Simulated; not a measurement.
# S7H, r2SCAN: a self-consistent calculation at fixed positions

Program: an electronic-structure code (development build), plane waves with its own PAW datasets. The cell is a crystal's, with a point defect. It was generated, and needn't be a real material.

## Input

Lengths are in Å, energies in eV and positions fractional. Keys for the starting density, mixing and convergence are left out.

```yaml
crystal:
  lattice:
    - [5.737839, 7.3e-05, 0.004369]
    - [7.3e-05, 5.707168, -0.008651]
    - [0.004369, -0.008651, 5.717593]
  atoms:
    - { symbol: S, position: [0.4807, 0.029999, 0.998138] }
    - { symbol: S, position: [0.992889, 0.479143, 0.004522] }
    - { symbol: S, position: [0.997513, 0.989466, 0.49193] }
    - { symbol: S, position: [0.99968, 0.963815, 0.943192] }
    - { symbol: S, position: [0.249519, 0.250966, 0.227614] }
    - { symbol: S, position: [0.204317, 0.822427, 0.757204] }
    - { symbol: S, position: [0.75138, 0.785324, 0.264028] }
    - { symbol: H, position: [0.745638, 0.256207, 0.749474] }
kpoints:
  mp_grid: { grid: [3, 3, 3], shift: [0.5, 0.0, 0.0] }
magnetization:
  spin_polarized: false
scf:
  occupations: { method: fermi_dirac }
  lower_state_search: "off"
hamiltonian:
  pseudopotentials: { kind: paw }
  xc: r2scan
basis:
  ecutwfc: 500
```

## Result

- Free energy: -6346.5522 eV per cell, -793.3190 eV per atom (its zero depends on the PAW datasets)
- Energy extrapolated to zero smearing: -6346.4664 eV per cell
- Valence electrons: 43
- k-points at the start of the run: 14
- Spin: not polarised

Electrons near each atom are the smooth valence density's integral over a sphere (radii in Å: S 1.32, H 0.66). The spheres may overlap, only waves up to 11 Å⁻¹ are summed, and the values aren't ionic charges.

| Atom | Electrons |
|---|---|
| S 1 | 5.16 |
| S 2 | 5.06 |
| S 3 | 5.31 |
| S 4 | 5.85 |
| S 5 | 5.14 |
| S 6 | 5.90 |
| S 7 | 5.11 |
| H 8 | 0.43 |

Long-wave Fourier components of the smooth valence density, as its integral over the cell times exp(-iG·r), in electrons:

| h k l | d, Å | Re | Im |
|---|---|---|---|
| 1 0 0 | 5.738 | 10.8 | -3.77 |
| 0 0 1 | 5.718 | 9.62 | -2.48 |
| 0 1 0 | 5.707 | 12.1 | 3.04 |
| 1 0 1 | 4.053 | 2.75 | 0.59 |
| 1 0 -1 | 4.047 | -2.86 | -3.37 |
| 1 1 0 | 4.046 | -2.95 | 1.03 |
| 1 -1 0 | 4.046 | 3.89 | -3.60 |
| 0 1 -1 | 4.045 | 2.46 | -3.41 |
| 0 1 1 | 4.033 | -3.16 | 0.67 |
| 1 -1 1 | 3.308 | -3.14 | -8.81 |
| 1 1 -1 | 3.305 | -6.84 | -10.1 |
| 1 1 1 | 3.301 | -5.12 | 10.1 |
| 1 -1 -1 | 3.298 | -8.78 | 6.26 |
| 2 0 0 | 2.869 | 2.16 | -0.44 |

This state isn't known to be the ground state.
